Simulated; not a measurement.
# Ag4Ge4Ho4, PBE: a self-consistent calculation at fixed positions

Program: an electronic-structure code (development build), plane waves with its own PAW datasets. The cell is a known structure type with other elements put in, at an estimated volume. It was generated, and needn't be a real material.

## Input

Lengths are in Å, energies in eV and positions fractional. Keys for the starting density, mixing and convergence are left out.

```yaml
crystal:
  lattice:
    - [7.24215, 0.0, 0.0]
    - [0.0, 4.223131, 0.0]
    - [0.0, 0.0, 8.401017]
  atoms:
    - { symbol: Ag, position: [0.151, 0.25, 0.053] }
    - { symbol: Ag, position: [0.349, 0.75, 0.553] }
    - { symbol: Ag, position: [0.651, 0.25, 0.447] }
    - { symbol: Ag, position: [0.849, 0.75, 0.947] }
    - { symbol: Ge, position: [0.271, 0.25, 0.369] }
    - { symbol: Ge, position: [0.229, 0.75, 0.869] }
    - { symbol: Ge, position: [0.771, 0.25, 0.131] }
    - { symbol: Ge, position: [0.729, 0.75, 0.631] }
    - { symbol: Ho, position: [0.024, 0.25, 0.683] }
    - { symbol: Ho, position: [0.476, 0.75, 0.183] }
    - { symbol: Ho, position: [0.524, 0.25, 0.817] }
    - { symbol: Ho, position: [0.976, 0.75, 0.317] }
kpoints:
  mp_grid: { grid: [3, 4, 2], shift: [0.0, 0.5, 0.5] }
magnetization:
  spin_polarized: false
scf:
  occupations: { method: fermi_dirac }
  lower_state_search: "off"
hamiltonian:
  pseudopotentials: { kind: paw }
  xc: pbe
basis:
  ecutwfc: 420
```

## Result

- Free energy: -92816.7848 eV per cell, -7734.7321 eV per atom (its zero depends on the PAW datasets)
- Energy extrapolated to zero smearing: -92815.3762 eV per cell
- Valence electrons: 216
- k-points at the start of the run: 4
- Spin: not polarised

Electrons near each atom are the smooth valence density's integral over a sphere (radii in Å: Ag 1.40, Ge 1.40, Ho 1.40). The spheres may overlap, only waves up to 11 Å⁻¹ are summed, and the values aren't ionic charges.

| Atom | Electrons |
|---|---|
| Ag 1 | 18.11 |
| Ag 2 | 18.11 |
| Ag 3 | 18.11 |
| Ag 4 | 18.11 |
| Ge 5 | 13.03 |
| Ge 6 | 13.03 |
| Ge 7 | 13.03 |
| Ge 8 | 13.03 |
| Ho 9 | 18.94 |
| Ho 10 | 18.94 |
| Ho 11 | 18.94 |
| Ho 12 | 18.94 |

Long-wave Fourier components of the smooth valence density, as the integral over the cell of the density times exp(-iG·r), in electrons:

| h k l | d, Å | Re | Im |
|---|---|---|---|
| 1 0 1 | 5.485 | 12.0 | 0.00 |
| 1 0 -1 | 5.485 | 12.0 | 0.00 |
| 0 0 2 | 4.200 | 1.00 | 0.00 |
| 0 1 1 | 3.773 | 5.58 | 0.00 |
| 0 1 -1 | 3.773 | -5.58 | 0.00 |
| 1 0 2 | 3.634 | 7.11 | 0.00 |
| 1 0 -2 | 3.634 | -7.11 | 0.00 |
| 2 0 0 | 3.621 | -1.53 | 0.00 |
| 1 1 1 | 3.346 | -10.5 | 0.00 |
| 1 1 -1 | 3.346 | -10.5 | 0.00 |
| 1 -1 1 | 3.346 | 10.5 | 0.00 |
| 1 -1 -1 | 3.346 | 10.5 | 0.00 |
| 2 0 1 | 3.325 | 6.88 | 0.00 |
| 2 0 -1 | 3.325 | -6.88 | 0.00 |

This state isn't known to be the ground state. Spin polarisation was switched off, and a magnetic state may lie much lower.
